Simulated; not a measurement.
# Co4Ge4Dy4, a composed functional: a self-consistent calculation at fixed positions

Program: an electronic-structure code (development build), plane waves with its own PAW datasets. The cell is a known structure type with other elements put in, at an estimated volume. It was generated, and needn't be a real material.

## Input

Lengths are in Å, energies in eV and positions fractional. Keys for the starting density, mixing and convergence are left out.

```yaml
crystal:
  lattice:
    - [6.865974, 0.0, 0.0]
    - [0.0, 4.361755, 0.0]
    - [0.0, 0.0, 7.171086]
  atoms:
    - { symbol: Co, position: [0.161, 0.25, 0.561] }
    - { symbol: Co, position: [0.339, 0.75, 0.061] }
    - { symbol: Co, position: [0.661, 0.25, 0.939] }
    - { symbol: Co, position: [0.839, 0.75, 0.439] }
    - { symbol: Ge, position: [0.83, 0.25, 0.574] }
    - { symbol: Ge, position: [0.67, 0.75, 0.074] }
    - { symbol: Ge, position: [0.33, 0.25, 0.926] }
    - { symbol: Ge, position: [0.17, 0.75, 0.426] }
    - { symbol: Dy, position: [0.026, 0.25, 0.206] }
    - { symbol: Dy, position: [0.474, 0.75, 0.706] }
    - { symbol: Dy, position: [0.526, 0.25, 0.294] }
    - { symbol: Dy, position: [0.974, 0.75, 0.794] }
kpoints:
  mp_grid: { grid: [3, 4, 3], shift: [0.0, 0.0, 0.5] }
magnetization:
  spin_polarized: false
scf:
  occupations: { method: cold, width: 0.0311 }
  lower_state_search: "off"
hamiltonian:
  pseudopotentials: { kind: paw }
  xc: { exchange: rpbe, correlation: lyp }
basis:
  ecutwfc: 420
```

## Result

- Free energy: -80148.0063 eV per cell, -6679.0005 eV per atom (its zero depends on the PAW datasets)
- Energy extrapolated to zero smearing: -80148.0035 eV per cell
- Valence electrons: 204
- k-points at the start of the run: 12
- Spin: not polarised

Electrons near each atom are the smooth valence density's integral over a sphere (radii in Å: Co 1.39, Ge 1.40, Dy 1.40). The spheres may overlap, only waves up to 11 Å⁻¹ are summed, and the values aren't ionic charges.

| Atom | Electrons |
|---|---|
| Co 1 | 16.90 |
| Co 2 | 16.90 |
| Co 3 | 16.90 |
| Co 4 | 16.90 |
| Ge 5 | 13.34 |
| Ge 6 | 13.34 |
| Ge 7 | 13.34 |
| Ge 8 | 13.34 |
| Dy 9 | 17.99 |
| Dy 10 | 17.99 |
| Dy 11 | 17.99 |
| Dy 12 | 17.99 |

Long-wave Fourier components of the smooth valence density, as its integral over the cell times exp(-iG·r), in electrons:

| h k l | d, Å | Re | Im |
|---|---|---|---|
| 1 0 1 | 4.959 | -32.9 | 0.00 |
| 1 0 -1 | 4.959 | -32.9 | 0.00 |
| 0 1 1 | 3.727 | -15.5 | 0.00 |
| 0 1 -1 | 3.727 | 15.5 | 0.00 |
| 0 0 2 | 3.586 | 16.6 | 0.00 |
| 2 0 0 | 3.433 | 6.34 | 0.00 |
| 1 1 1 | 3.275 | 7.26 | 0.00 |
| 1 1 -1 | 3.275 | 7.26 | 0.00 |
| 1 -1 1 | 3.275 | -7.26 | 0.00 |
| 1 -1 -1 | 3.275 | -7.26 | 0.00 |
| 1 0 2 | 3.178 | -6.93 | 0.00 |
| 1 0 -2 | 3.178 | 6.93 | 0.00 |
| 2 0 1 | 3.096 | -13.8 | 0.00 |
| 2 0 -1 | 3.096 | 13.8 | 0.00 |

A later search on this cell and these settings reached a state 6.2 meV per atom lower, so the state above isn't the ground state.
